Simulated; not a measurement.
# CuO6TeBa2, r2SCAN: a self-consistent calculation at fixed positions

Program: an electronic-structure code (development build), plane waves with its own PAW datasets. The cell is a slab in vacuum. It was generated, and needn't be a real material.

## Input

Lengths are in Å, energies in eV and positions fractional. Keys for the starting density, mixing and convergence are left out.

```yaml
crystal:
  lattice:
    - [5.725919, 0.0, 0.0]
    - [2.785414, -5.295961, 0.0]
    - [0.0, 0.0, 20.75572993]
  atoms:
    - { symbol: Cu, position: [0.803778, 0.765785, 0.52530045] }
    - { symbol: O, position: [0.988711, 0.922076, 0.58228835] }
    - { symbol: O, position: [0.142658, 0.63931, 0.47429965] }
    - { symbol: O, position: [0.629622, 0.626557, 0.47238698] }
    - { symbol: O, position: [0.458929, 0.920924, 0.58092336] }
    - { symbol: Te, position: [0.478724, 0.456763, 0.40952547] }
    - { symbol: O, position: [0.995765, 0.385184, 0.59047453] }
    - { symbol: O, position: [0.627264, 0.146086, 0.45993518] }
    - { symbol: Ba, position: [0.471904, 0.410421, 0.58324202] }
    - { symbol: Ba, position: [0.132711, 0.111574, 0.46602968] }
kpoints:
  mp_grid: { grid: [4, 4, 1], shift: [0.0, 0.0, 0.0] }
magnetization:
  spin_polarized: true
scf:
  occupations: { method: fermi_dirac }
hamiltonian:
  pseudopotentials: { kind: paw }
  xc: r2scan
efield:
  axis: 3
  dipole_correction: true
  amplitude: -0.06
basis:
  ecutwfc: 500
```

## Result

- Free energy: -28961.8070 eV per cell, -2896.1807 eV per atom (its zero depends on the PAW datasets)
- Energy extrapolated to zero smearing: -28961.7328 eV per cell
- Valence electrons: 91
- k-points at the start of the run: 10
- Spin: collinear
- Total spin moment of the cell: about 3.0 μB

Electrons near each atom are the smooth valence density's integral over a sphere (radii in Å: Cu 1.40, O 0.95, Te 1.40, Ba 1.40). The spheres may overlap, only waves up to 11 Å⁻¹ are summed, and the values aren't ionic charges. The spin moments are the program's own, from other spheres that don't overlap.

| Atom | Electrons | Spin moment, μB |
|---|---|---|
| Cu 1 | 18.63 | 0.46 |
| O 2 | 5.36 | 0.88 |
| O 3 | 5.58 | 0.00 |
| O 4 | 5.63 | 0.00 |
| O 5 | 5.39 | 0.76 |
| Te 6 | 14.20 | -0.01 |
| O 7 | 5.34 | 0.94 |
| O 8 | 5.64 | 0.01 |
| Ba 9 | 7.31 | -0.01 |
| Ba 10 | 7.33 | -0.01 |

Long-wave Fourier components of the smooth valence density, as its integral over the cell times exp(-iG·r), in electrons:

| h k l | d, Å | Re | Im |
|---|---|---|---|
| 0 0 1 | 20.756 | -82.9 | 3.03 |
| 0 0 2 | 10.378 | 61.5 | -5.01 |
| 0 0 3 | 6.919 | -34.2 | 5.21 |
| 0 1 0 | 5.296 | -9.76 | 11.2 |
| 0 0 4 | 5.189 | 9.37 | -3.49 |
| 0 1 1 | 5.132 | 3.70 | -5.93 |
| 0 1 -1 | 5.132 | 11.7 | -18.2 |
| 1 0 0 | 5.068 | -7.37 | 11.3 |
| 1 1 0 | 5.006 | -0.63 | 10.8 |
| 1 0 1 | 4.923 | 3.07 | -3.74 |
| 1 0 -1 | 4.923 | 7.81 | -19.4 |
| 1 1 1 | 4.867 | 4.39 | -18.5 |
| 1 1 -1 | 4.867 | 0.51 | -1.40 |
| 0 1 2 | 4.717 | 5.00 | 3.85 |

This state isn't known to be the ground state.
